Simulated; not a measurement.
# Zn4Au4, PBEsol: a self-consistent calculation at fixed positions

Program: an electronic-structure code (development build), plane waves with its own PAW datasets. The cell is strained, with displaced atoms. It was generated, and needn't be a real material.

## Input

Lengths are in Å, energies in eV and positions fractional. Keys for the starting density, mixing and convergence are left out.

```yaml
crystal:
  lattice:
    - [6.404816, 3.190039, 0.081437]
    - [0.034548, 6.310983, -0.277445]
    - [0.11008, -0.138722, 3.143224]
  atoms:
    - { symbol: Zn, position: [0.250735, 0.125863, 0.506972] }
    - { symbol: Zn, position: [0.239547, 0.642069, 0.501424] }
    - { symbol: Zn, position: [0.756493, 0.371232, 0.512098] }
    - { symbol: Zn, position: [0.748037, 0.860984, 0.504741] }
    - { symbol: Au, position: [0.997907, 0.997283, 0.993641] }
    - { symbol: Au, position: [0.000358, 0.500033, 0.991817] }
    - { symbol: Au, position: [0.496974, 0.259703, 0.003223] }
    - { symbol: Au, position: [0.49617, 0.753969, 0.019777] }
kpoints:
  mp_grid: { grid: [3, 3, 6], shift: [0.0, 0.5, 0.0] }
magnetization:
  spin_polarized: false
scf:
  occupations: { method: fermi_dirac }
  lower_state_search: "off"
hamiltonian:
  pseudopotentials: { kind: paw }
  xc: pbesol
basis:
  ecutwfc: 420
```

## Result

- Free energy: -65153.4271 eV per cell, -8144.1784 eV per atom (its zero depends on the PAW datasets)
- Energy extrapolated to zero smearing: -65153.3866 eV per cell
- Valence electrons: 124
- k-points at the start of the run: 28
- Spin: not polarised

Electrons near each atom are the smooth valence density's integral over a sphere (radii in Å: Zn 1.40, Au 1.40). The spheres may overlap, only waves up to 11 Å⁻¹ are summed, and the values aren't ionic charges.

| Atom | Electrons |
|---|---|
| Zn 1 | 11.38 |
| Zn 2 | 11.41 |
| Zn 3 | 11.35 |
| Zn 4 | 11.36 |
| Au 5 | 17.92 |
| Au 6 | 17.93 |
| Au 7 | 17.87 |
| Au 8 | 17.93 |

Long-wave Fourier components of the smooth valence density, as its integral over the cell times exp(-iG·r), in electrons:

| h k l | d, Å | Re | Im |
|---|---|---|---|
| 1 0 0 | 6.375 | 0.98 | -0.53 |
| 1 1 0 | 5.678 | 0.05 | -0.64 |
| 0 1 0 | 5.608 | -0.29 | 1.48 |
| 2 1 0 | 3.548 | 0.76 | -0.19 |
| 1 -1 0 | 3.497 | -0.54 | -1.29 |
| 2 0 0 | 3.188 | 14.6 | 0.77 |
| 1 2 0 | 3.146 | 14.4 | -1.29 |
| 0 0 1 | 3.128 | 14.0 | 0.73 |
| 1 0 1 | 2.890 | -1.14 | 2.36 |
| 0 1 -1 | 2.869 | -2.27 | -0.59 |
| 2 2 0 | 2.839 | 2.22 | 1.73 |
| 0 2 0 | 2.804 | -3.54 | 2.32 |
| 1 1 -1 | 2.798 | 1.59 | 1.39 |
| 1 0 -1 | 2.734 | -0.19 | -2.90 |

This state isn't known to be the ground state.
